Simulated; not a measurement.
# Se2Y2Sn2, PBE: a self-consistent calculation at fixed positions

Program: an electronic-structure code (development build), plane waves with its own PAW datasets. The cell is a known structure type with other elements put in, at an estimated volume. It was generated, and needn't be a real material.

## Input

Lengths are in Å, energies in eV and positions fractional. Keys for the starting density, mixing and convergence are left out.

```yaml
crystal:
  lattice:
    - [2.377301, 4.117601, 0.0]
    - [-2.377301, 4.117601, 0.0]
    - [0.0, 0.0, 8.15949]
  atoms:
    - { symbol: Se, position: [0.3333, 0.3334, 0.25] }
    - { symbol: Se, position: [0.6666, 0.6667, 0.75] }
    - { symbol: "Y", position: [0.0, 0.0, 0.0] }
    - { symbol: "Y", position: [0.0, 0.0, 0.5] }
    - { symbol: Sn, position: [0.3333, 0.3334, 0.75] }
    - { symbol: Sn, position: [0.6666, 0.6667, 0.25] }
kpoints:
  mp_grid: { grid: [5, 5, 3], shift: [0.0, 0.0, 0.5] }
magnetization:
  spin_polarized: false
scf:
  occupations: { method: gaussian, width: 0.1612 }
  lower_state_search: "off"
hamiltonian:
  pseudopotentials: { kind: paw }
  xc: pbe
basis:
  ecutwfc: 420
```

## Result

- Free energy: -30686.5767 eV per cell, -5114.4295 eV per atom (its zero depends on the PAW datasets)
- Energy extrapolated to zero smearing: -30686.5679 eV per cell
- Valence electrons: 82
- k-points at the start of the run: 18
- Spin: not polarised

Electrons near each atom are the smooth valence density's integral over a sphere (radii in Å: Se 1.40, Y 1.40, Sn 1.40). The spheres may overlap, only waves up to 11 Å⁻¹ are summed, and the values aren't ionic charges.

| Atom | Electrons |
|---|---|
| Se 1 | 14.99 |
| Se 2 | 14.99 |
| Y 3 | 8.72 |
| Y 4 | 8.72 |
| Sn 5 | 12.29 |
| Sn 6 | 12.29 |

Long-wave Fourier components of the smooth valence density, as its integral over the cell times exp(-iG·r), in electrons:

| h k l | d, Å | Re | Im |
|---|---|---|---|
| 0 1 0 | 4.118 | -9.10 | 0.01 |
| 1 0 0 | 4.118 | -9.10 | -0.01 |
| 1 1 0 | 4.118 | -9.09 | 0.00 |
| 0 0 2 | 4.080 | -31.9 | 0.00 |
| 0 1 1 | 3.676 | -4.59 | 0.00 |
| 0 1 -1 | 3.676 | 4.59 | 0.00 |
| 1 0 1 | 3.676 | -4.59 | 0.00 |
| 1 0 -1 | 3.676 | 4.59 | 0.00 |
| 1 1 1 | 3.676 | 4.59 | 0.00 |
| 1 1 -1 | 3.676 | -4.59 | 0.00 |
| 0 1 2 | 2.898 | 28.3 | -0.01 |
| 0 1 -2 | 2.898 | 28.3 | -0.01 |
| 1 0 2 | 2.898 | 28.3 | 0.01 |
| 1 0 -2 | 2.898 | 28.3 | 0.01 |

This state isn't known to be the ground state.
